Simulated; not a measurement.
# Sb2Ni2Tb2, PBE: a self-consistent calculation at fixed positions

Program: an electronic-structure code (development build), plane waves with its own PAW datasets. The cell is disordered. It was generated, and needn't be a real material.

## Input

Lengths are in Å, energies in eV and positions fractional. Keys for the starting density, mixing and convergence are left out.

```yaml
crystal:
  lattice:
    - [5.229316, -0.434198, 1.622723]
    - [-0.176605, 5.722801, -1.088101]
    - [0.593664, -0.83926, 4.853482]
  atoms:
    - { symbol: Sb, position: [0.694274, 0.763814, 0.961189] }
    - { symbol: Sb, position: [0.277801, 0.479479, 0.850833] }
    - { symbol: Ni, position: [0.319326, 0.184469, 0.307835] }
    - { symbol: Ni, position: [0.987376, 0.842539, 0.277129] }
    - { symbol: Tb, position: [0.416295, 0.92869, 0.657051] }
    - { symbol: Tb, position: [0.825358, 0.344734, 0.365958] }
kpoints:
  mp_grid: { grid: [4, 4, 4], shift: [0.5, 0.0, 0.5] }
magnetization:
  spin_polarized: false
scf:
  occupations: { method: gaussian, width: 0.0109 }
  lower_state_search: "off"
hamiltonian:
  pseudopotentials: { kind: paw }
  xc: pbe
basis:
  ecutwfc: 420
```

## Result

- Free energy: -44526.3448 eV per cell, -7421.0575 eV per atom (its zero depends on the PAW datasets)
- Energy extrapolated to zero smearing: -44526.3441 eV per cell
- Valence electrons: 104
- k-points at the start of the run: 32
- Spin: not polarised

Electrons near each atom are the smooth valence density's integral over a sphere (radii in Å: Sb 1.40, Ni 1.38, Tb 1.40). The spheres may overlap, only waves up to 11 Å⁻¹ are summed, and the values aren't ionic charges.

| Atom | Electrons |
|---|---|
| Sb 1 | 13.28 |
| Sb 2 | 13.39 |
| Ni 3 | 17.55 |
| Ni 4 | 17.59 |
| Tb 5 | 16.97 |
| Tb 6 | 16.96 |

Long-wave Fourier components of the smooth valence density, as its integral over the cell times exp(-iG·r), in electrons:

| h k l | d, Å | Re | Im |
|---|---|---|---|
| 0 1 0 | 5.453 | 9.76 | 3.22 |
| 1 0 0 | 4.993 | -3.27 | -7.95 |
| 0 0 1 | 4.277 | -8.23 | -16.8 |
| 1 0 1 | 4.140 | 7.18 | -22.8 |
| 0 1 -1 | 4.047 | 4.93 | 23.1 |
| 1 -1 1 | 3.971 | -9.23 | 3.43 |
| 1 -1 0 | 3.715 | 4.91 | -11.3 |
| 1 1 0 | 3.651 | -18.3 | -1.72 |
| 0 1 1 | 2.942 | -21.9 | 8.12 |
| 1 1 1 | 2.881 | 1.62 | 7.74 |
| 1 0 -1 | 2.761 | -8.34 | 24.3 |
| 0 2 0 | 2.727 | -11.3 | 24.3 |
| 0 2 -1 | 2.725 | -1.48 | -33.5 |
| 1 -2 1 | 2.714 | -11.1 | -30.1 |

This state isn't known to be the ground state.
